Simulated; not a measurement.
# Si6Ag4Li6, r2SCAN: a self-consistent calculation at fixed positions

Program: an electronic-structure code (development build), plane waves with its own PAW datasets. The cell is strained, with displaced atoms. It was generated, and needn't be a real material.

## Input

Lengths are in Å, energies in eV and positions fractional. Keys for the starting density, mixing and convergence are left out.

```yaml
crystal:
  lattice:
    - [6.161331, 0.016667, -0.036819]
    - [0.016667, 6.089337, 0.036628]
    - [-0.037482, 0.037287, 6.319414]
  atoms:
    - { symbol: Si, position: [0.272398, 0.253041, 0.243898] }
    - { symbol: Si, position: [0.258604, 0.257728, 0.741872] }
    - { symbol: Si, position: [0.758373, 0.732532, 0.744993] }
    - { symbol: Si, position: [0.755694, 0.740094, 0.240881] }
    - { symbol: Ag, position: [0.008893, 0.999553, 0.003081] }
    - { symbol: Ag, position: [0.512399, 0.986421, 0.505477] }
    - { symbol: Ag, position: [0.497279, 0.476255, 0.008203] }
    - { symbol: Ag, position: [0.005543, 0.497778, 0.500318] }
    - { symbol: Li, position: [0.000184, 0.992469, 0.502171] }
    - { symbol: Li, position: [0.504722, 0.002643, 0.005948] }
    - { symbol: Li, position: [0.508843, 0.509459, 0.504218] }
    - { symbol: Li, position: [0.995352, 0.495926, 0.99959] }
    - { symbol: Si, position: [0.246479, 0.75209, 0.259163] }
    - { symbol: Si, position: [0.751196, 0.247237, 0.750044] }
    - { symbol: Li, position: [0.753612, 0.237216, 0.244419] }
    - { symbol: Li, position: [0.246439, 0.765651, 0.747401] }
kpoints:
  mp_grid: { grid: [3, 3, 3], shift: [0.5, 0.5, 0.5] }
magnetization:
  spin_polarized: false
scf:
  occupations: { method: fermi_dirac }
  lower_state_search: "off"
hamiltonian:
  pseudopotentials: { kind: paw }
  xc: r2scan
basis:
  ecutwfc: 500
```

## Result

- Free energy: -35479.9165 eV per cell, -2217.4948 eV per atom (its zero depends on the PAW datasets)
- Energy extrapolated to zero smearing: -35479.7788 eV per cell
- Valence electrons: 118
- k-points at the start of the run: 14
- Spin: not polarised

Electrons near each atom are the smooth valence density's integral over a sphere (radii in Å: Si 1.40, Ag 1.40, Li 1.40). The spheres may overlap, only waves up to 11 Å⁻¹ are summed, and the values aren't ionic charges.

| Atom | Electrons |
|---|---|
| Si 1 | 3.24 |
| Si 2 | 3.20 |
| Si 3 | 3.20 |
| Si 4 | 3.20 |
| Ag 5 | 18.24 |
| Ag 6 | 18.26 |
| Ag 7 | 18.30 |
| Ag 8 | 18.28 |
| Li 9 | 2.87 |
| Li 10 | 2.90 |
| Li 11 | 2.95 |
| Li 12 | 2.92 |
| Si 13 | 3.19 |
| Si 14 | 3.19 |
| Li 15 | 2.83 |
| Li 16 | 2.81 |

Long-wave Fourier components of the smooth valence density, as its integral over the cell times exp(-iG·r), in electrons:

| h k l | d, Å | Re | Im |
|---|---|---|---|
| 0 0 1 | 6.319 | -0.10 | -0.57 |
| 1 0 0 | 6.161 | -0.09 | -0.18 |
| 0 1 0 | 6.089 | -0.02 | -1.12 |
| 1 0 -1 | 4.438 | -0.08 | -1.72 |
| 0 1 1 | 4.411 | 0.01 | -3.13 |
| 1 0 1 | 4.385 | 0.06 | -1.17 |
| 0 1 -1 | 4.359 | 0.56 | -4.61 |
| 1 1 0 | 4.343 | -0.10 | 2.16 |
| 1 -1 0 | 4.319 | -0.09 | -0.69 |
| 1 -1 -1 | 3.594 | 48.0 | -4.24 |
| 1 1 1 | 3.579 | 48.5 | 0.18 |
| 1 1 -1 | 3.579 | 47.5 | 2.90 |
| 1 -1 1 | 3.538 | 47.8 | -6.87 |
| 0 0 2 | 3.159 | 48.7 | -3.64 |

This state isn't known to be the ground state.
